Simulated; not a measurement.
# Cu2La2Se2O2, r2SCAN: a self-consistent calculation at fixed positions

Program: an electronic-structure code (development build), plane waves with its own PAW datasets. The cell is a slab in vacuum. It was generated, and needn't be a real material.

## Input

Lengths are in Å, energies in eV and positions fractional. Keys for the starting density, mixing and convergence are left out.

```yaml
crystal:
  lattice:
    - [4.0956, 0.0, 0.0]
    - [-0.223701, 8.903541, 0.0]
    - [0.0, 0.0, 19.02732514]
  atoms:
    - { symbol: Cu, position: [0.765592, 0.478364, 0.5526302] }
    - { symbol: Cu, position: [0.240143, 0.498809, 0.4475963] }
    - { symbol: La, position: [0.258202, 0.115906, 0.55057729] }
    - { symbol: La, position: [0.74791, 0.860261, 0.4500897] }
    - { symbol: Se, position: [0.265254, 0.643605, 0.55010176] }
    - { symbol: Se, position: [0.775465, 0.326654, 0.44672596] }
    - { symbol: O, position: [0.77448, 0.983568, 0.55327405] }
    - { symbol: O, position: [0.248993, 0.993199, 0.44839219] }
kpoints:
  mp_grid: { grid: [5, 2, 1], shift: [0.5, 0.5, 0.0] }
magnetization:
  spin_polarized: false
scf:
  occupations: { method: fermi_dirac }
  lower_state_search: "off"
hamiltonian:
  pseudopotentials: { kind: paw }
  xc: r2scan
efield:
  axis: 3
  dipole_correction: true
  amplitude: 0.005
basis:
  ecutwfc: 500
```

## Result

- Free energy: -37892.7680 eV per cell, -4736.5960 eV per atom (its zero depends on the PAW datasets)
- Energy extrapolated to zero smearing: -37892.7572 eV per cell
- Valence electrons: 104
- k-points at the start of the run: 5
- Spin: not polarised

Electrons near each atom are the smooth valence density's integral over a sphere (radii in Å: Cu 1.40, La 1.40, Se 1.40, O 0.95). The spheres may overlap, only waves up to 11 Å⁻¹ are summed, and the values aren't ionic charges.

| Atom | Electrons |
|---|---|
| Cu 1 | 18.39 |
| Cu 2 | 18.44 |
| La 3 | 8.24 |
| La 4 | 8.22 |
| Se 5 | 15.09 |
| Se 6 | 15.05 |
| O 7 | 5.70 |
| O 8 | 5.70 |

Long-wave Fourier components of the smooth valence density, as the integral over the cell of the density times exp(-iG·r), in electrons:

| h k l | d, Å | Re | Im |
|---|---|---|---|
| 0 0 1 | 19.027 | -97.3 | -0.18 |
| 0 0 2 | 9.514 | 78.8 | 0.29 |
| 0 1 0 | 8.903 | -28.3 | -2.35 |
| 0 1 1 | 8.064 | 23.0 | 1.92 |
| 0 1 -1 | 8.064 | 30.4 | 2.34 |
| 0 1 2 | 6.501 | -15.1 | -1.05 |
| 0 1 -2 | 6.501 | -29.0 | -1.94 |
| 0 0 3 | 6.342 | -52.3 | -0.29 |
| 0 1 3 | 5.166 | 5.70 | -0.10 |
| 0 1 -3 | 5.166 | 24.4 | 1.31 |
| 0 0 4 | 4.757 | 22.9 | 0.17 |
| 0 2 0 | 4.452 | 32.3 | 4.21 |
| 0 2 1 | 4.335 | -20.7 | -1.95 |
| 0 2 -1 | 4.335 | -40.1 | -5.83 |

This state isn't known to be the ground state.
